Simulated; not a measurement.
# In4Se4, a composed functional: a self-consistent calculation at fixed positions

Program: an electronic-structure code (development build), plane waves with its own PAW datasets. The cell matches entry 9008967 of the Crystallography Open Database, at 1.013 times its volume per atom.

## Input

Lengths are in Å, energies in eV and positions fractional. Keys for the starting density, mixing and convergence are left out.

```yaml
crystal:
  lattice:
    - [4.06739166, 0.0, 0.0]
    - [-2.03369583, 3.52246161, 0.0]
    - [0.0, 0.0, 17.00270143]
  atoms:
    - { symbol: In, position: [0.33333, 0.66667, 0.157] }
    - { symbol: In, position: [0.66666, 0.33333, 0.657] }
    - { symbol: In, position: [0.33333, 0.66667, 0.343] }
    - { symbol: In, position: [0.66667, 0.33334, 0.843] }
    - { symbol: Se, position: [0.33333, 0.66667, 0.602] }
    - { symbol: Se, position: [0.66666, 0.33333, 0.102] }
    - { symbol: Se, position: [0.33333, 0.66667, 0.898] }
    - { symbol: Se, position: [0.66667, 0.33334, 0.398] }
kpoints:
  mp_grid: { grid: [5, 5, 1], shift: [0.0, 0.0, 0.0] }
magnetization:
  spin_polarized: false
scf:
  occupations: { method: fermi_dirac }
  lower_state_search: "off"
hamiltonian:
  pseudopotentials: { kind: paw }
  xc: { exchange: { b88: 0.58, slater: 0.42 }, correlation: pbe }
basis:
  ecutwfc: 420
```

## Result

- Free energy: -43802.3864 eV per cell, -5475.2983 eV per atom (its zero depends on the PAW datasets)
- Energy extrapolated to zero smearing: -43802.3731 eV per cell
- Valence electrons: 116
- k-points at the start of the run: 5
- Spin: not polarised

Electrons near each atom are the smooth valence density's integral over a sphere (radii in Å: In 1.40, Se 1.40). The spheres may overlap, only waves up to 11 Å⁻¹ are summed, and the values aren't ionic charges.

| Atom | Electrons |
|---|---|
| In 1 | 11.54 |
| In 2 | 11.54 |
| In 3 | 11.54 |
| In 4 | 11.54 |
| Se 5 | 15.13 |
| Se 6 | 15.13 |
| Se 7 | 15.13 |
| Se 8 | 15.13 |

Long-wave Fourier components of the smooth valence density, as its integral over the cell times exp(-iG·r), in electrons:

| h k l | d, Å | Re | Im |
|---|---|---|---|
| 0 0 2 | 8.501 | -1.47 | 0.00 |
| 0 0 4 | 4.251 | -69.5 | 0.00 |
| 0 1 0 | 3.522 | -41.2 | 0.00 |
| 1 0 0 | 3.522 | -41.2 | 0.00 |
| 1 -1 0 | 3.522 | -41.2 | 0.00 |
| 0 1 1 | 3.449 | -0.23 | 0.00 |
| 0 1 -1 | 3.449 | 0.23 | 0.00 |
| 1 0 1 | 3.449 | 0.23 | 0.00 |
| 1 0 -1 | 3.449 | -0.23 | 0.00 |
| 1 -1 1 | 3.449 | -0.23 | 0.00 |
| 1 -1 -1 | 3.449 | 0.23 | 0.00 |
| 0 1 2 | 3.254 | -0.10 | 0.00 |
| 0 1 -2 | 3.254 | -0.10 | 0.00 |
| 1 0 2 | 3.254 | -0.10 | 0.00 |

This state isn't known to be the ground state.
